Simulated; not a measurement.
# S4Al2Cu2, PBE: a self-consistent calculation at fixed positions

Program: an electronic-structure code (development build), plane waves with its own PAW datasets. The cell is strained, with displaced atoms. It was generated, and needn't be a real material.

## Input

Lengths are in Å, energies in eV and positions fractional. Keys for the starting density, mixing and convergence are left out.

```yaml
crystal:
  lattice:
    - [0.01769, 5.292163, -0.094818]
    - [5.090785, 0.01769, 0.042718]
    - [2.51234, 2.747925, -5.087209]
  atoms:
    - { symbol: S, position: [0.375654, 0.390726, 0.744393] }
    - { symbol: S, position: [0.618202, 0.111716, 0.243229] }
    - { symbol: S, position: [0.891942, 0.852585, 0.735143] }
    - { symbol: S, position: [0.147477, 0.617428, 0.257825] }
    - { symbol: Al, position: [0.511556, 0.501607, 0.991796] }
    - { symbol: Al, position: [0.25237, 0.753762, 0.488056] }
    - { symbol: Cu, position: [0.993972, 0.004536, 0.000853] }
    - { symbol: Cu, position: [0.75171, 0.25761, 0.510273] }
kpoints:
  mp_grid: { grid: [4, 4, 4], shift: [0.5, 0.0, 0.0] }
magnetization:
  spin_polarized: false
scf:
  occupations: { method: fermi_dirac }
  lower_state_search: "off"
hamiltonian:
  pseudopotentials: { kind: paw }
  xc: pbe
basis:
  ecutwfc: 420
```

## Result

- Free energy: -17939.0813 eV per cell, -2242.3852 eV per atom (its zero depends on the PAW datasets)
- Energy extrapolated to zero smearing: -17939.0813 eV per cell
- Valence electrons: 68
- k-points at the start of the run: 32
- Spin: not polarised

Electrons near each atom are the smooth valence density's integral over a sphere (radii in Å: S 1.32, Al 1.40, Cu 1.40). The spheres may overlap, only waves up to 11 Å⁻¹ are summed, and the values aren't ionic charges.

| Atom | Electrons |
|---|---|
| S 1 | 5.69 |
| S 2 | 5.73 |
| S 3 | 5.72 |
| S 4 | 5.72 |
| Al 5 | 2.75 |
| Al 6 | 3.12 |
| Cu 7 | 18.87 |
| Cu 8 | 18.84 |

Long-wave Fourier components of the smooth valence density, as the integral over the cell of the density times exp(-iG·r), in electrons:

| h k l | d, Å | Re | Im |
|---|---|---|---|
| 0 0 1 | 5.058 | -0.60 | 0.96 |
| 1 0 1 | 4.759 | 13.4 | -13.7 |
| 1 0 0 | 4.619 | 15.2 | 15.2 |
| 0 1 0 | 4.578 | 13.9 | -15.0 |
| 0 1 1 | 4.516 | 16.9 | 13.2 |
| 1 1 1 | 3.681 | 0.05 | 1.81 |
| 1 -1 0 | 3.655 | -0.12 | 0.66 |
| 1 -1 1 | 3.016 | 30.9 | 11.2 |
| 1 1 2 | 2.995 | 30.4 | -13.2 |
| 1 1 0 | 2.958 | 29.9 | 9.63 |
| 1 -1 -1 | 2.911 | 28.2 | -7.48 |
| 1 0 2 | 2.892 | 16.8 | 14.8 |
| 0 1 -1 | 2.833 | 14.0 | 13.7 |
| 1 0 -1 | 2.798 | 14.5 | -13.5 |

This state isn't known to be the ground state.
